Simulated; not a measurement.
# Lu2Si4Au3Ru, r2SCAN: a self-consistent calculation at fixed positions

Program: an electronic-structure code (development build), plane waves with its own PAW datasets. The cell is a crystal's, with a point defect. It was generated, and needn't be a real material.

## Input

Lengths are in Å, energies in eV and positions fractional. Keys for the starting density, mixing and convergence are left out.

```yaml
crystal:
  lattice:
    - [-2.197018, 6.130604, 4.88732]
    - [4.216369, -0.067613, 0.010725]
    - [2.061791, 2.146882, -5.077018]
  atoms:
    - { symbol: Lu, position: [0.000868, 0.002533, 0.960848] }
    - { symbol: Lu, position: [0.519977, 0.020699, 0.474347] }
    - { symbol: Si, position: [0.196748, 0.370875, 0.438043] }
    - { symbol: Si, position: [0.722131, 0.363233, 0.940539] }
    - { symbol: Si, position: [0.292112, 0.576044, 0.102834] }
    - { symbol: Si, position: [0.77732, 0.593195, 0.578963] }
    - { symbol: Au, position: [0.419984, 0.306161, 0.901566] }
    - { symbol: Au, position: [0.898862, 0.286618, 0.375089] }
    - { symbol: Au, position: [0.091973, 0.69815, 0.60504] }
    - { symbol: Ru, position: [0.613689, 0.758549, 0.165619] }
kpoints:
  mp_grid: { grid: [3, 5, 4], shift: [0.0, 0.5, 0.5] }
magnetization:
  spin_polarized: false
scf:
  occupations: { method: fermi_dirac }
  lower_state_search: "off"
hamiltonian:
  pseudopotentials: { kind: paw }
  xc: r2scan
basis:
  ecutwfc: 500
```

## Result

- Free energy: -77428.2134 eV per cell, -7742.8213 eV per atom (its zero depends on the PAW datasets)
- Energy extrapolated to zero smearing: -77428.1512 eV per cell
- Valence electrons: 139
- k-points at the start of the run: 30
- Spin: not polarised

Electrons near each atom are the smooth valence density's integral over a sphere (radii in Å: Lu 1.40, Si 1.40, Au 1.40, Ru 1.40). The spheres may overlap, only waves up to 11 Å⁻¹ are summed, and the values aren't ionic charges.

| Atom | Electrons |
|---|---|
| Lu 1 | 22.79 |
| Lu 2 | 22.86 |
| Si 3 | 3.93 |
| Si 4 | 3.92 |
| Si 5 | 3.70 |
| Si 6 | 4.00 |
| Au 7 | 18.12 |
| Au 8 | 18.34 |
| Au 9 | 18.25 |
| Ru 10 | 15.40 |

Long-wave Fourier components of the smooth valence density, as its integral over the cell times exp(-iG·r), in electrons:

| h k l | d, Å | Re | Im |
|---|---|---|---|
| 1 0 0 | 7.530 | 2.60 | 5.03 |
| 0 0 1 | 5.327 | -4.72 | -2.45 |
| 1 0 -1 | 5.031 | -16.1 | -12.5 |
| 0 1 0 | 3.893 | 21.0 | -5.52 |
| 1 0 1 | 3.886 | 22.8 | 4.06 |
| 1 -1 -1 | 3.882 | 35.5 | -10.5 |
| 2 0 0 | 3.765 | 50.2 | -4.47 |
| 1 -1 0 | 3.755 | -3.81 | 0.90 |
| 0 1 1 | 3.656 | 1.71 | -5.46 |
| 2 0 -1 | 3.557 | 0.06 | 4.37 |
| 2 -1 -1 | 3.276 | 5.60 | -1.29 |
| 1 1 0 | 3.222 | -0.57 | 9.51 |
| 2 -1 0 | 3.000 | -6.05 | -2.11 |
| 1 1 1 | 2.905 | 0.26 | 10.2 |

This state isn't known to be the ground state.
